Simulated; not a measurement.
# RbLuO2, a composed functional: a self-consistent calculation at fixed positions

Program: an electronic-structure code (development build), plane waves with its own PAW datasets. The cell is strained, with displaced atoms. It was generated, and needn't be a real material.

## Input

Lengths are in Å, energies in eV and positions fractional. Keys for the starting density, mixing and convergence are left out.

```yaml
crystal:
  lattice:
    - [3.384696, -0.002647, 0.100896]
    - [-1.69464, 3.059026, -0.068802]
    - [0.190956, -2.078255, 6.628831]
  atoms:
    - { symbol: Rb, position: [0.989441, 0.951347, 0.02514] }
    - { symbol: Lu, position: [0.490562, 0.93335, 0.527998] }
    - { symbol: O, position: [0.165778, 0.364667, 0.672408] }
    - { symbol: O, position: [0.826767, 0.615254, 0.347217] }
kpoints:
  mp_grid: { grid: [4, 4, 2], shift: [0, 0, 0] }
magnetization:
  spin_polarized: false
scf:
  occupations: { method: fermi_dirac, width: 0.1174 }
hamiltonian:
  pseudopotentials: { kind: paw }
  xc:
    exchange: pbe
    correlation: pbe
    exx: { coeff: 0.358, omega: 0.223 }
basis:
  ecutwfc: 420
```

## Result

The hybrid ran on the mesh above. Its free energy and density were then corrected to a 6×6×3 mesh, by adding the change that a PBE run showed between the two meshes.

- Free energy: -19142.7997 eV per cell, -4785.6999 eV per atom (its zero depends on the PAW datasets)
- Valence electrons: 46
- k-points at the start of the run: 20
- Spin: not polarised

Electrons near each atom are the smooth valence density's integral over a sphere (radii in Å: Rb 1.40, Lu 1.40, O 0.95). The spheres may overlap, only waves up to 11 Å⁻¹ are summed, and the values aren't ionic charges.

| Atom | Electrons |
|---|---|
| Rb 1 | 7.51 |
| Lu 2 | 23.17 |
| O 3 | 5.77 |
| O 4 | 5.75 |

Long-wave Fourier components of the smooth valence density, as its integral over the cell times exp(-iG·r), in electrons:

| h k l | d, Å | Re | Im |
|---|---|---|---|
| 0 0 1 | 6.608 | -21.1 | 3.14 |
| 0 0 2 | 3.304 | 16.9 | -7.13 |
| 0 1 -1 | 3.027 | -12.8 | -8.09 |
| 1 0 0 | 2.944 | -8.43 | -0.65 |
| 0 1 0 | 2.912 | 12.9 | 7.70 |
| 1 -1 0 | 2.903 | -9.38 | 4.88 |
| 1 -1 1 | 2.881 | 9.43 | -9.22 |
| 1 0 -1 | 2.799 | 11.0 | 3.94 |
| 0 1 -2 | 2.616 | 22.1 | 14.5 |
| 1 0 1 | 2.592 | 23.1 | -2.27 |
| 1 -1 -1 | 2.480 | 23.5 | -2.90 |
| 1 -1 2 | 2.439 | -3.30 | 7.37 |
| 0 1 1 | 2.407 | -4.17 | -3.14 |
| 1 0 -2 | 2.321 | -6.71 | -4.21 |

This state isn't known to be the ground state.
